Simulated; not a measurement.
# VF3KBaTiO3, r2SCAN: a self-consistent calculation at fixed positions

Program: an electronic-structure code (development build), plane waves with its own PAW datasets. The cell is a stack of two films. It was generated, and needn't be a real material.

## Input

Lengths are in Å, energies in eV and positions fractional. Keys for the starting density, mixing and convergence are left out.

```yaml
crystal:
  lattice:
    - [4.168732, -0.076856, 0.00502]
    - [0.077162, -4.020827, -0.167981]
    - [0.011085, 0.369456, 8.887921]
  atoms:
    - { symbol: V, position: [0.577808, 0.808453, 0.346194], spin: 2.0 }
    - { symbol: F, position: [0.541659, 0.336054, 0.35257], spin: 0.0 }
    - { symbol: F, position: [0.072337, 0.823779, 0.360277], spin: 0.0 }
    - { symbol: F, position: [0.551924, 0.792972, 0.136067], spin: 0.0 }
    - { symbol: K, position: [0.105105, 0.269781, 0.118177], spin: 0.0 }
    - { symbol: Ba, position: [0.158645, 0.810987, 0.612359], spin: 0.0 }
    - { symbol: Ti, position: [0.655127, 0.316349, 0.837198], spin: 1.0 }
    - { symbol: O, position: [0.168123, 0.293328, 0.821985], spin: 0.0 }
    - { symbol: O, position: [0.652341, 0.292883, 0.622695], spin: 0.0 }
    - { symbol: O, position: [0.677142, 0.783904, 0.830585], spin: 0.0 }
kpoints:
  mp_grid: { grid: [4, 5, 2], shift: [0.0, 0.0, 0.0] }
magnetization:
  spin_polarized: true
scf:
  occupations: { method: fermi_dirac }
hamiltonian:
  pseudopotentials: { kind: paw }
  xc: r2scan
basis:
  ecutwfc: 500
```

## Result

- Free energy: -17074.4855 eV per cell, -1707.4486 eV per atom (its zero depends on the PAW datasets)
- Energy extrapolated to zero smearing: -17074.4823 eV per cell
- Valence electrons: 83
- k-points at the start of the run: 22
- Spin: collinear
- Total spin moment of the cell: about 3.0 μB

Electrons near each atom are the smooth valence density's integral over a sphere (radii in Å: V 1.40, F 0.96, K 1.40, Ba 1.40, Ti 1.40, O 0.95). The spheres may overlap, only waves up to 11 Å⁻¹ are summed, and the values aren't ionic charges. The spin moments are the program's own, from other spheres that don't overlap.

| Atom | Electrons | Spin moment, μB |
|---|---|---|
| V 1 | 12.61 | 2.03 |
| F 2 | 6.79 | 0.04 |
| F 3 | 6.81 | 0.02 |
| F 4 | 6.76 | 0.03 |
| K 5 | 7.85 | 0.00 |
| Ba 6 | 7.48 | 0.01 |
| Ti 7 | 11.40 | 0.01 |
| O 8 | 5.68 | 0.00 |
| O 9 | 5.63 | -0.01 |
| O 10 | 5.68 | 0.00 |

Long-wave Fourier components of the smooth valence density, as its integral over the cell times exp(-iG·r), in electrons:

| h k l | d, Å | Re | Im |
|---|---|---|---|
| 0 0 1 | 8.865 | -4.43 | -1.76 |
| 0 0 2 | 4.432 | -16.3 | 14.8 |
| 1 0 0 | 4.167 | -14.9 | 8.68 |
| 0 1 0 | 4.008 | 0.79 | 1.29 |
| 1 0 1 | 3.778 | -1.94 | 5.28 |
| 0 1 -1 | 3.772 | -18.2 | -3.31 |
| 1 0 -1 | 3.764 | 6.48 | -3.94 |
| 0 1 1 | 3.543 | 11.2 | -14.7 |
| 0 1 -2 | 3.104 | 3.92 | 1.52 |
| 1 0 2 | 3.043 | -2.67 | -13.6 |
| 1 0 -2 | 3.029 | 14.9 | 3.98 |
| 0 0 3 | 2.955 | -0.93 | -7.93 |
| 1 1 0 | 2.945 | 1.09 | -5.16 |
| 0 1 2 | 2.857 | -2.36 | -0.77 |

This state isn't known to be the ground state.
